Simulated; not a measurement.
# Fe6N2, PBE: a self-consistent calculation at fixed positions

Program: an electronic-structure code (development build), plane waves with its own PAW datasets. The cell is strained, with displaced atoms. It was generated, and needn't be a real material.

## Input

Lengths are in Å, energies in eV and positions fractional. Keys for the starting density, mixing and convergence are left out.

```yaml
crystal:
  lattice:
    - [4.598044, 0.003338, -0.000617]
    - [-2.296131, 3.981007, -0.000848]
    - [-0.000577, -0.001248, 4.294577]
  atoms:
    - { symbol: Fe, position: [0.0122, 0.374255, 0.265427], spin: 4, spin_axis: [-0.00013, -0.00029, 1.0] }
    - { symbol: Fe, position: [0.658221, 0.690874, 0.262528], spin: -4, spin_axis: [-0.00013, -0.00029, 1.0] }
    - { symbol: Fe, position: [0.322859, 0.996759, 0.274056], spin: 4, spin_axis: [-0.00013, -0.00029, 1.0] }
    - { symbol: Fe, position: [0.684425, 0.010597, 0.729822], spin: -4, spin_axis: [-0.00013, -0.00029, 1.0] }
    - { symbol: Fe, position: [0.357704, 0.365452, 0.765096], spin: 4, spin_axis: [-0.00013, -0.00029, 1.0] }
    - { symbol: Fe, position: [0.997194, 0.664694, 0.74945], spin: -4, spin_axis: [-0.00013, -0.00029, 1.0] }
    - { symbol: "N", position: [0.013311, 0.994101, 0.024502] }
    - { symbol: "N", position: [0.310025, 0.647505, 0.460374] }
kpoints:
  mp_grid: { grid: [5, 5, 4], shift: [0.0, 0.0, 0.5] }
magnetization:
  noncollinear: true
  spin_orbit: false
scf:
  occupations: { method: fermi_dirac }
hamiltonian:
  pseudopotentials: { kind: paw }
  xc: pbe
basis:
  ecutwfc: 420
```

## Result

- Free energy: -27649.9303 eV per cell, -3456.2413 eV per atom (its zero depends on the PAW datasets)
- Energy extrapolated to zero smearing: -27649.8154 eV per cell
- Valence electrons: 106
- k-points at the start of the run: 50
- Spin: spinor wavefunctions
- Total spin moment of the cell: about (0.0, 0.0, -11.3) μB

Electrons near each atom are the smooth valence density's integral over a sphere (radii in Å: Fe 1.40, N 1.02). The spheres may overlap, only waves up to 11 Å⁻¹ are summed, and the values aren't ionic charges. The spin moments are the program's own, under a smooth weight round each atom that overlaps its neighbours', so an atom can show some of a neighbour's spin and they needn't add up to the total.

| Atom | Electrons | Spin moment (x, y, z), μB |
|---|---|---|
| Fe 1 | 17.15 | 0.00, 0.00, -1.37 |
| Fe 2 | 16.89 | 0.00, 0.00, -1.61 |
| Fe 3 | 16.88 | 0.00, 0.00, -1.51 |
| Fe 4 | 16.06 | 0.00, 0.00, -2.36 |
| Fe 5 | 16.19 | 0.00, 0.00, -2.20 |
| Fe 6 | 16.38 | 0.00, 0.00, -2.05 |
| N 7 | 5.23 | 0.00, 0.00, -0.50 |
| N 8 | 5.77 | 0.00, 0.00, -0.68 |

Long-wave Fourier components of the smooth valence density, as its integral over the cell times exp(-iG·r), in electrons:

| h k l | d, Å | Re | Im |
|---|---|---|---|
| 0 0 1 | 4.295 | -4.79 | -1.57 |
| 1 0 0 | 3.985 | 2.23 | -3.66 |
| 0 1 0 | 3.983 | -1.67 | 6.99 |
| 1 -1 0 | 3.980 | 0.70 | 4.70 |
| 1 0 -1 | 2.922 | 8.23 | 1.87 |
| 0 1 -1 | 2.921 | -0.56 | -1.92 |
| 1 0 1 | 2.920 | 0.32 | 0.75 |
| 0 1 1 | 2.919 | 5.18 | -4.38 |
| 1 -1 1 | 2.919 | 8.04 | -1.90 |
| 1 -1 -1 | 2.919 | 6.19 | -5.51 |
| 1 1 0 | 2.301 | -21.6 | 4.37 |
| 2 -1 0 | 2.299 | -29.0 | -1.35 |
| 1 -2 0 | 2.298 | -18.1 | -4.72 |
| 0 0 2 | 2.147 | -48.3 | 5.63 |

This state isn't known to be the ground state.
